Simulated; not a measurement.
# C2K2, PBE: a self-consistent calculation at fixed positions

Program: an electronic-structure code (development build), plane waves with its own PAW datasets. The cell matches entry 1537192 of the Crystallography Open Database, at 1.009 times its volume per atom.

## Input

Lengths are in Å, energies in eV and positions fractional. Keys for the starting density, mixing and convergence are left out.

```yaml
crystal:
  lattice:
    - [0.0, 4.222666, 0.0]
    - [4.022064, -2.111333, 0.0]
    - [2.738665, 2.111333, -7.943828]
  atoms:
    - { symbol: C, position: [0.5, 0.75, 0.75] }
    - { symbol: C, position: [0.5, 0.25, 0.25] }
    - { symbol: K, position: [0.0, 0.0, 0.0] }
    - { symbol: K, position: [0.0, 0.5, 0.5] }
kpoints:
  mp_grid: { grid: [5, 5, 3], shift: [0.0, 0.5, 0.0] }
magnetization:
  spin_polarized: false
scf:
  occupations: { method: fermi_dirac }
  lower_state_search: "off"
hamiltonian:
  pseudopotentials: { kind: paw }
  xc: pbe
basis:
  ecutwfc: 420
```

## Result

- Free energy: -3566.0106 eV per cell, -891.5026 eV per atom (its zero depends on the PAW datasets)
- Energy extrapolated to zero smearing: -3565.8287 eV per cell
- Valence electrons: 26
- k-points at the start of the run: 38
- Spin: not polarised

Electrons near each atom are the smooth valence density's integral over a sphere (radii in Å: C 1.06, K 1.40). The spheres may overlap, only waves up to 11 Å⁻¹ are summed, and the values aren't ionic charges.

| Atom | Electrons |
|---|---|
| C 1 | 3.03 |
| C 2 | 3.03 |
| K 3 | 7.82 |
| K 4 | 7.82 |

Long-wave Fourier components of the smooth valence density, as its integral over the cell times exp(-iG·r), in electrons:

| h k l | d, Å | Re | Im |
|---|---|---|---|
| 0 0 2 | 3.972 | 6.54 | 0.00 |
| 0 1 1 | 3.971 | 6.54 | 0.00 |
| 1 0 0 | 3.477 | 6.18 | 0.00 |
| 1 -1 1 | 3.477 | 6.18 | 0.00 |
| 1 0 2 | 3.282 | 15.8 | 0.00 |
| 1 -1 -1 | 3.282 | 15.8 | 0.00 |
| 0 1 -1 | 3.063 | 14.7 | 0.00 |
| 0 1 3 | 2.608 | 12.2 | 0.00 |
| 1 0 -2 | 2.240 | 9.86 | 0.00 |
| 1 -1 3 | 2.240 | 9.86 | 0.00 |
| 1 1 1 | 2.239 | 9.86 | 0.00 |
| 1 -2 0 | 2.239 | 9.86 | 0.00 |
| 2 -1 1 | 2.111 | 9.01 | 0.00 |
| 1 0 4 | 2.086 | 4.16 | 0.00 |

This state isn't known to be the ground state.
